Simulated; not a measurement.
# Os2W6, r2SCAN: a self-consistent calculation at fixed positions

Program: an electronic-structure code (development build), plane waves with its own PAW datasets. The cell is a known structure type with other elements put in, then strained and with its atoms displaced. It was generated, and needn't be a real material.

## Input

Lengths are in Å, energies in eV and positions fractional. Keys for the starting density, mixing and convergence are left out.

```yaml
crystal:
  lattice:
    - [5.227828, 0.052708, 0.011399]
    - [0.052708, 5.087836, 0.027463]
    - [0.011399, 0.027463, 5.166451]
  atoms:
    - { symbol: Os, position: [0.003027, 0.011127, 0.973551] }
    - { symbol: Os, position: [0.503788, 0.484302, 0.490983] }
    - { symbol: W, position: [0.218895, 0.980697, 0.475455] }
    - { symbol: W, position: [0.546279, 0.766775, 0.980546] }
    - { symbol: W, position: [0.734571, 0.996487, 0.514078] }
    - { symbol: W, position: [0.49799, 0.254795, 0.011854] }
    - { symbol: W, position: [0.028593, 0.50284, 0.758694] }
    - { symbol: W, position: [0.007828, 0.501569, 0.268094] }
kpoints:
  mp_grid: { grid: [4, 4, 4], shift: [0.5, 0.0, 0.5] }
magnetization:
  spin_polarized: false
scf:
  occupations: { method: fermi_dirac, width: 0.0146 }
  lower_state_search: "off"
hamiltonian:
  pseudopotentials: { kind: paw }
  xc: r2scan
basis:
  ecutwfc: 500
```

## Result

- Free energy: -85176.8635 eV per cell, -10647.1079 eV per atom (its zero depends on the PAW datasets)
- Energy extrapolated to zero smearing: -85176.8616 eV per cell
- Valence electrons: 116
- k-points at the start of the run: 32
- Spin: not polarised

Electrons near each atom are the smooth valence density's integral over a sphere (radii in Å: Os 1.40, W 1.40). The spheres may overlap, only waves up to 11 Å⁻¹ are summed, and the values aren't ionic charges.

| Atom | Electrons |
|---|---|
| Os 1 | 14.91 |
| Os 2 | 14.86 |
| W 3 | 12.42 |
| W 4 | 12.47 |
| W 5 | 12.45 |
| W 6 | 12.45 |
| W 7 | 12.45 |
| W 8 | 12.43 |

Long-wave Fourier components of the smooth valence density, as its integral over the cell times exp(-iG·r), in electrons:

| h k l | d, Å | Re | Im |
|---|---|---|---|
| 1 0 0 | 5.227 | 1.36 | 0.74 |
| 0 0 1 | 5.166 | -0.77 | 1.28 |
| 0 1 0 | 5.087 | 0.78 | -0.36 |
| 1 1 0 | 3.683 | 2.34 | 3.24 |
| 1 0 1 | 3.682 | 1.44 | 3.34 |
| 1 0 -1 | 3.667 | 3.94 | 0.16 |
| 0 1 1 | 3.644 | 3.38 | 0.91 |
| 1 -1 0 | 3.609 | 5.83 | 0.88 |
| 0 1 -1 | 3.606 | 6.54 | -2.94 |
| 1 1 1 | 3.014 | -4.99 | -0.97 |
| 1 1 -1 | 2.984 | -2.62 | -1.49 |
| 1 -1 -1 | 2.965 | 6.19 | 0.33 |
| 1 -1 1 | 2.952 | -2.18 | 2.42 |
| 2 0 0 | 2.614 | 27.1 | -10.2 |

This state isn't known to be the ground state.
